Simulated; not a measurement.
# GeBaAg2S4, HSE06: a self-consistent calculation at fixed positions

Program: an electronic-structure code (development build), plane waves with its own PAW datasets. The cell is a known structure type with other elements put in, at an estimated volume. It was generated, and needn't be a real material.

## Input

Lengths are in Å, energies in eV and positions fractional. Keys for the starting density, mixing and convergence are left out.

```yaml
crystal:
  lattice:
    - [-3.426016, 3.525525, 4.00608]
    - [3.426016, -3.525525, 4.00608]
    - [3.426016, 3.525525, -4.00608]
  atoms:
    - { symbol: Ge, position: [0.5, 0.5, 0.0] }
    - { symbol: Ba, position: [0.0, 0.0, 0.0] }
    - { symbol: Ag, position: [0.7092, 0.2092, 0.5] }
    - { symbol: Ag, position: [0.2908, 0.7908, 0.5] }
    - { symbol: S, position: [0.85125, 0.85325, 0.384] }
    - { symbol: S, position: [0.46925, 0.46725, 0.616] }
    - { symbol: S, position: [0.14875, 0.53275, 0.002] }
    - { symbol: S, position: [0.53075, 0.14675, 0.998] }
kpoints:
  mp_grid: { grid: [2, 2, 3], shift: [0, 0, 0] }
magnetization:
  spin_polarized: false
scf:
  occupations: { method: gaussian, width: 0.2655 }
hamiltonian:
  pseudopotentials: { kind: paw }
  xc: hse06
basis:
  ecutwfc: 420
```

## Result

The hybrid ran on the mesh above. Its free energy and density were then corrected to a 4×4×4 mesh, by adding the change that a PBE run showed between the two meshes.

- Free energy: -29055.0195 eV per cell, -3631.8774 eV per atom (its zero depends on the PAW datasets)
- Valence electrons: 86
- k-points at the start of the run: 8
- Spin: not polarised

Electrons near each atom are the smooth valence density's integral over a sphere (radii in Å: Ge 1.40, Ba 1.40, Ag 1.40, S 1.32). The spheres may overlap, only waves up to 11 Å⁻¹ are summed, and the values aren't ionic charges.

| Atom | Electrons |
|---|---|
| Ge 1 | 13.12 |
| Ba 2 | 7.31 |
| Ag 3 | 18.02 |
| Ag 4 | 18.02 |
| S 5 | 5.36 |
| S 6 | 5.36 |
| S 7 | 5.36 |
| S 8 | 5.36 |

Long-wave Fourier components of the smooth valence density, as the integral over the cell of the density times exp(-iG·r), in electrons:

| h k l | d, Å | Re | Im |
|---|---|---|---|
| 0 1 -1 | 5.293 | -17.3 | 0.00 |
| 1 0 0 | 5.293 | -17.3 | 0.00 |
| 1 0 -1 | 5.207 | -0.51 | 0.00 |
| 0 1 0 | 5.207 | -0.51 | 0.00 |
| 1 -1 0 | 4.914 | -11.9 | 0.00 |
| 0 0 1 | 4.914 | -11.9 | 0.00 |
| 1 1 -1 | 4.006 | -16.5 | 0.00 |
| 1 -1 1 | 3.526 | 32.9 | 0.00 |
| 1 -1 -1 | 3.426 | 32.3 | 0.00 |
| 1 1 -2 | 3.105 | 35.3 | 8.85 |
| 2 0 -1 | 3.105 | 35.3 | -8.85 |
| 0 2 -1 | 3.105 | 35.3 | -8.85 |
| 1 1 0 | 3.105 | 35.3 | 8.85 |
| 0 1 -2 | 2.919 | 1.56 | -5.50 |

This state isn't known to be the ground state.
